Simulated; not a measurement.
# GaNb4S8, a composed functional: a self-consistent calculation at fixed positions

Program: an electronic-structure code (development build), plane waves with its own PAW datasets. The cell is strained, with displaced atoms. It was generated, and needn't be a real material.

## Input

Lengths are in Å, energies in eV and positions fractional. Keys for the starting density, mixing and convergence are left out.

```yaml
crystal:
  lattice:
    - [0.060051, 4.992054, 5.04037]
    - [5.127079, 0.037822, 5.062598]
    - [5.155883, 5.043087, 0.009018]
  atoms:
    - { symbol: Ga, position: [0.977101, 0.992455, 0.018769] }
    - { symbol: Nb, position: [0.581453, 0.619472, 0.627555] }
    - { symbol: Nb, position: [0.172728, 0.602926, 0.612274] }
    - { symbol: Nb, position: [0.618283, 0.615207, 0.184128] }
    - { symbol: Nb, position: [0.639908, 0.174355, 0.609202] }
    - { symbol: S, position: [0.329031, 0.413884, 0.351908] }
    - { symbol: S, position: [0.886923, 0.390996, 0.348334] }
    - { symbol: S, position: [0.345186, 0.341812, 0.951638] }
    - { symbol: S, position: [0.384, 0.885616, 0.367266] }
    - { symbol: S, position: [0.871161, 0.877618, 0.860864] }
    - { symbol: S, position: [0.355285, 0.875722, 0.858554] }
    - { symbol: S, position: [0.876033, 0.857392, 0.393175] }
    - { symbol: S, position: [0.892372, 0.388806, 0.852325] }
kpoints:
  mp_grid: { grid: [3, 3, 3], shift: [0.5, 0.0, 0.0] }
magnetization:
  spin_polarized: false
scf:
  occupations: { method: fermi_dirac }
  lower_state_search: "off"
hamiltonian:
  pseudopotentials: { kind: paw }
  xc: { exchange: r2scan, correlation: pbe }
basis:
  ecutwfc: 500
```

## Result

- Free energy: -29302.4126 eV per cell, -2254.0317 eV per atom (its zero depends on the PAW datasets)
- Energy extrapolated to zero smearing: -29302.3128 eV per cell
- Valence electrons: 113
- k-points at the start of the run: 14
- Spin: not polarised

Electrons near each atom are the smooth valence density's integral over a sphere (radii in Å: Ga 1.40, Nb 1.40, S 1.32). The spheres may overlap, only waves up to 11 Å⁻¹ are summed, and the values aren't ionic charges.

| Atom | Electrons |
|---|---|
| Ga 1 | 12.43 |
| Nb 2 | 11.30 |
| Nb 3 | 11.32 |
| Nb 4 | 11.46 |
| Nb 5 | 11.19 |
| S 6 | 5.38 |
| S 7 | 5.68 |
| S 8 | 5.28 |
| S 9 | 5.63 |
| S 10 | 5.58 |
| S 11 | 5.48 |
| S 12 | 5.51 |
| S 13 | 5.47 |

Long-wave Fourier components of the smooth valence density, as the integral over the cell of the density times exp(-iG·r), in electrons:

| h k l | d, Å | Re | Im |
|---|---|---|---|
| 1 1 1 | 5.874 | -8.99 | -5.21 |
| 0 0 1 | 5.861 | -7.15 | 8.51 |
| 0 1 0 | 5.816 | -8.65 | 12.6 |
| 1 0 0 | 5.782 | -5.05 | 10.3 |
| 0 1 1 | 5.111 | 17.0 | -1.21 |
| 1 1 0 | 5.047 | 16.5 | 1.47 |
| 1 0 1 | 4.998 | 16.2 | -0.29 |
| 1 1 2 | 3.605 | 12.0 | 2.91 |
| 1 2 1 | 3.602 | 11.4 | 4.08 |
| 1 0 -1 | 3.580 | 10.8 | 0.32 |
| 0 1 -1 | 3.556 | 11.4 | -2.34 |
| 2 1 1 | 3.546 | 11.0 | -7.72 |
| 1 -1 0 | 3.542 | 9.87 | 5.21 |
| 1 2 2 | 3.092 | 13.1 | -13.2 |

This state isn't known to be the ground state.
